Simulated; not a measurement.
# Cl4Nb4, a composed functional: a self-consistent calculation at fixed positions

Program: an electronic-structure code (development build), plane waves with its own PAW datasets. The cell is a known structure type with other elements put in, at an estimated volume. It was generated, and needn't be a real material.

## Input

Lengths are in Å, energies in eV and positions fractional. Keys for the starting density, mixing and convergence are left out.

```yaml
crystal:
  lattice:
    - [4.04888001, 0.0, 0.0]
    - [0.0, 4.04888001, 0.0]
    - [0.0, 0.0, 11.44732104]
  atoms:
    - { symbol: Cl, position: [0.25, 0.25, 0.157] }
    - { symbol: Cl, position: [0.25, 0.25, 0.657] }
    - { symbol: Cl, position: [0.75, 0.75, 0.343] }
    - { symbol: Cl, position: [0.75, 0.75, 0.843] }
    - { symbol: Nb, position: [0.0, 0.0, 0.0] }
    - { symbol: Nb, position: [0.5, 0.0, 0.5] }
    - { symbol: Nb, position: [0.5, 0.5, 0.0] }
    - { symbol: Nb, position: [0.0, 0.5, 0.5] }
kpoints:
  mp_grid: { grid: [5, 5, 2], shift: [0.0, 0.0, 0.5] }
magnetization:
  spin_polarized: false
scf:
  occupations: { method: fermi_dirac }
  lower_state_search: "off"
hamiltonian:
  pseudopotentials: { kind: paw }
  xc: { exchange: slater, correlation: lyp }
basis:
  ecutwfc: 420
```

## Result

- Free energy: -21687.9680 eV per cell, -2710.9960 eV per atom (its zero depends on the PAW datasets)
- Energy extrapolated to zero smearing: -21687.8186 eV per cell
- Valence electrons: 80
- k-points at the start of the run: 6
- Spin: not polarised

Electrons near each atom are the smooth valence density's integral over a sphere (radii in Å: Cl 1.28, Nb 1.40). The spheres may overlap, only waves up to 11 Å⁻¹ are summed, and the values aren't ionic charges.

| Atom | Electrons |
|---|---|
| Cl 1 | 6.36 |
| Cl 2 | 6.36 |
| Cl 3 | 6.36 |
| Cl 4 | 6.36 |
| Nb 5 | 11.55 |
| Nb 6 | 11.55 |
| Nb 7 | 11.55 |
| Nb 8 | 11.55 |

Long-wave Fourier components of the smooth valence density, as its integral over the cell times exp(-iG·r), in electrons:

| h k l | d, Å | Re | Im |
|---|---|---|---|
| 0 0 2 | 5.724 | 33.5 | 0.00 |
| 0 1 2 | 3.305 | -14.3 | 0.00 |
| 0 1 -2 | 3.305 | 14.3 | 0.00 |
| 1 0 2 | 3.305 | -14.3 | 0.00 |
| 1 0 -2 | 3.305 | 14.3 | 0.00 |
| 1 1 0 | 2.863 | -12.9 | 0.00 |
| 1 -1 0 | 2.863 | 12.9 | 0.00 |
| 0 0 4 | 2.862 | 17.2 | 0.00 |
| 1 1 1 | 2.777 | 24.5 | 0.00 |
| 1 1 -1 | 2.777 | 24.5 | 0.00 |
| 1 -1 1 | 2.777 | 24.5 | 0.00 |
| 1 -1 -1 | 2.777 | 24.5 | 0.00 |
| 1 1 2 | 2.561 | 3.98 | 0.00 |
| 1 1 -2 | 2.561 | 3.98 | 0.00 |

This state isn't known to be the ground state.
